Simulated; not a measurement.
# Tm2P2N8, r2SCAN: a self-consistent calculation at fixed positions

Program: an electronic-structure code (development build), plane waves with its own PAW datasets. The cell is a known structure type with other elements put in, at an estimated volume. It was generated, and needn't be a real material.

## Input

Lengths are in Å, energies in eV and positions fractional. Keys for the starting density, mixing and convergence are left out.

```yaml
crystal:
  lattice:
    - [-3.50560035, 3.50560035, 3.06949212]
    - [3.50560035, -3.50560035, 3.06949212]
    - [3.50560035, 3.50560035, -3.06949212]
  atoms:
    - { symbol: Tm, position: [0.875, 0.125, 0.75] }
    - { symbol: Tm, position: [0.125, 0.875, 0.25] }
    - { symbol: P, position: [0.625, 0.375, 0.25] }
    - { symbol: P, position: [0.375, 0.625, 0.75] }
    - { symbol: "N", position: [0.285, 0.213, 0.072] }
    - { symbol: "N", position: [0.213, 0.641, 0.928] }
    - { symbol: "N", position: [0.641, 0.213, 0.428] }
    - { symbol: "N", position: [0.213, 0.285, 0.572] }
    - { symbol: "N", position: [0.715, 0.787, 0.928] }
    - { symbol: "N", position: [0.787, 0.715, 0.428] }
    - { symbol: "N", position: [0.359, 0.787, 0.572] }
    - { symbol: "N", position: [0.787, 0.359, 0.072] }
kpoints:
  mp_grid: { grid: [4, 4, 4], shift: [0.5, 0.5, 0.5] }
magnetization:
  spin_polarized: false
scf:
  occupations: { method: gaussian, width: 0.0214 }
  lower_state_search: standard
hamiltonian:
  pseudopotentials: { kind: paw }
  xc: r2scan
basis:
  ecutwfc: 500
```

## Result

- Free energy: -30438.3223 eV per cell, -2536.5269 eV per atom (its zero depends on the PAW datasets)
- Energy extrapolated to zero smearing: -30438.3204 eV per cell
- Valence electrons: 96
- k-points at the start of the run: 11
- Spin: not polarised

Electrons near each atom are the smooth valence density's integral over a sphere (radii in Å: Tm 1.40, P 1.39, N 1.02). The spheres may overlap, only waves up to 11 Å⁻¹ are summed, and the values aren't ionic charges.

| Atom | Electrons |
|---|---|
| Tm 1 | 20.95 |
| Tm 2 | 20.95 |
| P 3 | 8.32 |
| P 4 | 8.32 |
| N 5 | 4.93 |
| N 6 | 4.93 |
| N 7 | 4.93 |
| N 8 | 4.93 |
| N 9 | 4.93 |
| N 10 | 4.93 |
| N 11 | 4.93 |
| N 12 | 4.93 |

Long-wave Fourier components of the smooth valence density, as its integral over the cell times exp(-iG·r), in electrons:

| h k l | d, Å | Re | Im |
|---|---|---|---|
| 0 1 0 | 4.619 | 19.2 | 0.00 |
| 0 1 -1 | 4.619 | -19.2 | 0.00 |
| 1 0 0 | 4.619 | 19.2 | 0.00 |
| 1 0 -1 | 4.619 | 19.2 | 0.00 |
| 1 -1 1 | 3.506 | -44.0 | 0.00 |
| 1 -1 -1 | 3.506 | 44.0 | 0.00 |
| 0 1 1 | 2.792 | 12.0 | 0.00 |
| 0 1 -2 | 2.792 | -12.0 | 0.00 |
| 1 0 1 | 2.792 | -12.0 | 0.00 |
| 1 0 -2 | 2.792 | -12.0 | 0.00 |
| 1 -2 0 | 2.792 | -12.0 | 0.00 |
| 1 -2 1 | 2.792 | -12.0 | 0.00 |
| 2 -1 0 | 2.792 | -12.0 | 0.00 |
| 2 -1 -1 | 2.792 | 12.0 | 0.00 |

This state isn't known to be the ground state.
